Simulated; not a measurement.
# Ti2Se2, PBE: a self-consistent calculation at fixed positions

Program: an electronic-structure code (development build), plane waves with its own PAW datasets. The cell is a known structure type with other elements put in, at an estimated volume. It was generated, and needn't be a real material.

## Input

Lengths are in Å, energies in eV and positions fractional. Keys for the starting density, mixing and convergence are left out.

```yaml
crystal:
  lattice:
    - [3.75141958, 0.0, 0.0]
    - [-1.87570929, 3.24882589, 0.0]
    - [0.0, 0.0, 5.48803739]
  atoms:
    - { symbol: Ti, position: [0.0, 0.0, 0.0], spin: 1, spin_axis: [0.44721, 0.0, 0.89443] }
    - { symbol: Ti, position: [0.0, 0.0, 0.5], spin: 1, spin_axis: [0.44721, 0.0, -0.89443] }
    - { symbol: Se, position: [0.33333, 0.66667, 0.25] }
    - { symbol: Se, position: [0.66666, 0.33333, 0.75] }
kpoints:
  mp_grid: { grid: [6, 6, 4], shift: [0.0, 0.0, 0.0] }
magnetization:
  noncollinear: true
  spin_orbit: false
scf:
  occupations: { method: fermi_dirac }
hamiltonian:
  pseudopotentials: { kind: paw }
  xc: pbe
basis:
  ecutwfc: 420
```

## Result

- Free energy: -15941.1226 eV per cell, -3985.2806 eV per atom (its zero depends on the PAW datasets)
- Energy extrapolated to zero smearing: -15941.0509 eV per cell
- Valence electrons: 56
- k-points at the start of the run: 21
- Spin: spinor wavefunctions, with every site's spin moment under 0.01 μB

Electrons near each atom are the smooth valence density's integral over a sphere (radii in Å: Ti 1.40, Se 1.40). The spheres may overlap, only waves up to 11 Å⁻¹ are summed, and the values aren't ionic charges.

| Atom | Electrons |
|---|---|
| Ti 1 | 11.24 |
| Ti 2 | 11.24 |
| Se 3 | 15.39 |
| Se 4 | 15.39 |

Long-wave Fourier components of the smooth valence density, as its integral over the cell times exp(-iG·r), in electrons:

| h k l | d, Å | Re | Im |
|---|---|---|---|
| 1 0 0 | 3.249 | 4.21 | 0.00 |
| 0 1 0 | 3.249 | 4.21 | 0.00 |
| 1 -1 0 | 3.249 | 4.21 | 0.00 |
| 0 1 1 | 2.796 | 18.0 | 0.00 |
| 0 1 -1 | 2.796 | -18.0 | 0.00 |
| 1 0 1 | 2.796 | -18.0 | 0.00 |
| 1 0 -1 | 2.796 | 18.0 | 0.00 |
| 1 -1 1 | 2.796 | 18.0 | 0.00 |
| 1 -1 -1 | 2.796 | -18.0 | 0.00 |
| 0 0 2 | 2.744 | -7.11 | 0.00 |
| 0 1 2 | 2.096 | 18.3 | 0.00 |
| 0 1 -2 | 2.096 | 18.3 | 0.00 |
| 1 0 2 | 2.096 | 18.3 | 0.00 |
| 1 0 -2 | 2.096 | 18.3 | 0.00 |

This state isn't known to be the ground state.
